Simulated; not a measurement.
# F4Mg4, BLYP: a self-consistent calculation at fixed positions

Program: an electronic-structure code (development build), plane waves with its own PAW datasets. The cell is a crystal's, with a point defect. It was generated, and needn't be a real material.

## Input

Lengths are in Å, energies in eV and positions fractional. Keys for the starting density, mixing and convergence are left out.

```yaml
crystal:
  lattice:
    - [5.983149, 3.020716, -0.050318]
    - [0.013561, 6.014311, -0.068966]
    - [-0.007917, -0.034483, 3.039824]
  atoms:
    - { symbol: F, position: [0.241585, 0.131353, 0.500139] }
    - { symbol: F, position: [0.248171, 0.631457, 0.470272] }
    - { symbol: Mg, position: [0.750407, 0.382624, 0.485934] }
    - { symbol: F, position: [0.744486, 0.878687, 0.513638] }
    - { symbol: F, position: [0.000749, 0.003976, 0.01888] }
    - { symbol: Mg, position: [0.00309, 0.501465, 0.020184] }
    - { symbol: Mg, position: [0.494844, 0.262109, 0.979473] }
    - { symbol: Mg, position: [0.484067, 0.750072, 0.942914] }
kpoints:
  mp_grid: { grid: [3, 4, 6], shift: [0.0, 0.0, 0.0] }
magnetization:
  spin_polarized: false
scf:
  occupations: { method: tetrahedron }
  lower_state_search: "off"
hamiltonian:
  pseudopotentials: { kind: paw }
  xc: blyp
total_charge: 2
basis:
  ecutwfc: 420
```

## Result

- Free energy: -10963.6524 eV per cell, -1370.4565 eV per atom (its zero depends on the PAW datasets)
- Valence electrons: 66
- k-points at the start of the run: 38
- Spin: not polarised

Electrons near each atom are the smooth valence density's integral over a sphere (radii in Å: F 0.96, Mg 1.40). The spheres may overlap, only waves up to 11 Å⁻¹ are summed, and the values aren't ionic charges.

| Atom | Electrons |
|---|---|
| F 1 | 6.56 |
| F 2 | 6.55 |
| Mg 3 | 8.96 |
| F 4 | 6.55 |
| F 5 | 6.49 |
| Mg 6 | 8.52 |
| Mg 7 | 8.59 |
| Mg 8 | 8.64 |

Long-wave Fourier components of the smooth valence density, as its integral over the cell times exp(-iG·r), in electrons:

| h k l | d, Å | Re | Im |
|---|---|---|---|
| 1 0 0 | 5.976 | -1.68 | 0.86 |
| 1 1 0 | 5.381 | 0.80 | -1.99 |
| 0 1 0 | 5.362 | -4.08 | -1.22 |
| 2 1 0 | 3.328 | -1.63 | 0.42 |
| 1 -1 0 | 3.314 | -2.04 | -0.92 |
| 0 0 1 | 3.039 | 2.77 | 0.72 |
| 1 2 0 | 3.006 | 2.80 | 0.72 |
| 2 0 0 | 2.988 | 2.78 | 0.34 |
| 1 0 -1 | 2.715 | -0.78 | 2.34 |
| 1 0 1 | 2.703 | -1.92 | -7.15 |
| 2 2 0 | 2.691 | -1.78 | -3.07 |
| 0 2 0 | 2.681 | -1.21 | 2.25 |
| 1 1 -1 | 2.672 | -2.87 | 2.74 |
| 0 1 -1 | 2.665 | 0.44 | -0.98 |

This state isn't known to be the ground state.
